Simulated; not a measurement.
# NaF2H, r2SCAN: a self-consistent calculation at fixed positions

Program: an electronic-structure code (development build), plane waves with its own PAW datasets. The cell is strained, with displaced atoms. It was generated, and needn't be a real material.

## Input

Lengths are in Å, energies in eV and positions fractional. Keys for the starting density, mixing and convergence are left out.

```yaml
crystal:
  lattice:
    - [0.008224, -1.80157, 2.999548]
    - [1.176862, -1.44139, -3.031313]
    - [5.234463, 0.037126, 0.037592]
  atoms:
    - { symbol: Na, position: [0.985801, 0.012214, 0.005723] }
    - { symbol: F, position: [0.56156, 0.223874, 0.23587] }
    - { symbol: F, position: [0.414704, 0.791523, 0.755438] }
    - { symbol: H, position: [0.458624, 0.966744, 0.508337] }
kpoints:
  mp_grid: { grid: [6, 6, 4], shift: [0.0, 0.0, 0.5] }
magnetization:
  spin_polarized: false
scf:
  occupations: { method: fermi_dirac }
  lower_state_search: "off"
hamiltonian:
  pseudopotentials: { kind: paw }
  xc: r2scan
basis:
  ecutwfc: 500
```

## Result

- Free energy: -3127.3461 eV per cell, -781.8365 eV per atom (its zero depends on the PAW datasets)
- Energy extrapolated to zero smearing: -3127.3461 eV per cell
- Valence electrons: 24
- k-points at the start of the run: 72
- Spin: not polarised

Electrons near each atom are the smooth valence density's integral over a sphere (radii in Å: Na 1.40, F 0.96, H 0.66). The spheres may overlap, only waves up to 11 Å⁻¹ are summed, and the values aren't ionic charges.

| Atom | Electrons |
|---|---|
| Na 1 | 8.38 |
| F 2 | 6.73 |
| F 3 | 6.75 |
| H 4 | 0.62 |

Long-wave Fourier components of the smooth valence density, as its integral over the cell times exp(-iG·r), in electrons:

| h k l | d, Å | Re | Im |
|---|---|---|---|
| 0 0 1 | 4.842 | 7.86 | -0.26 |
| 1 -1 0 | 3.022 | -0.71 | 0.21 |
| 0 1 1 | 2.967 | -4.41 | -0.60 |
| 1 0 0 | 2.917 | -3.56 | -0.23 |
| 1 -1 -1 | 2.811 | 14.6 | 2.09 |
| 0 1 0 | 2.808 | 9.12 | -0.55 |
| 1 0 1 | 2.775 | 10.9 | 0.85 |
| 0 0 2 | 2.421 | -3.21 | -1.00 |
| 1 -1 1 | 2.371 | -1.38 | -0.38 |
| 0 1 2 | 2.321 | 3.13 | -0.88 |
| 1 0 -1 | 2.292 | 1.57 | 0.60 |
| 0 1 -1 | 2.106 | 13.6 | -0.93 |
| 1 0 2 | 2.096 | 13.1 | 1.10 |
| 1 -1 -2 | 2.091 | 11.1 | 1.66 |

This state isn't known to be the ground state.
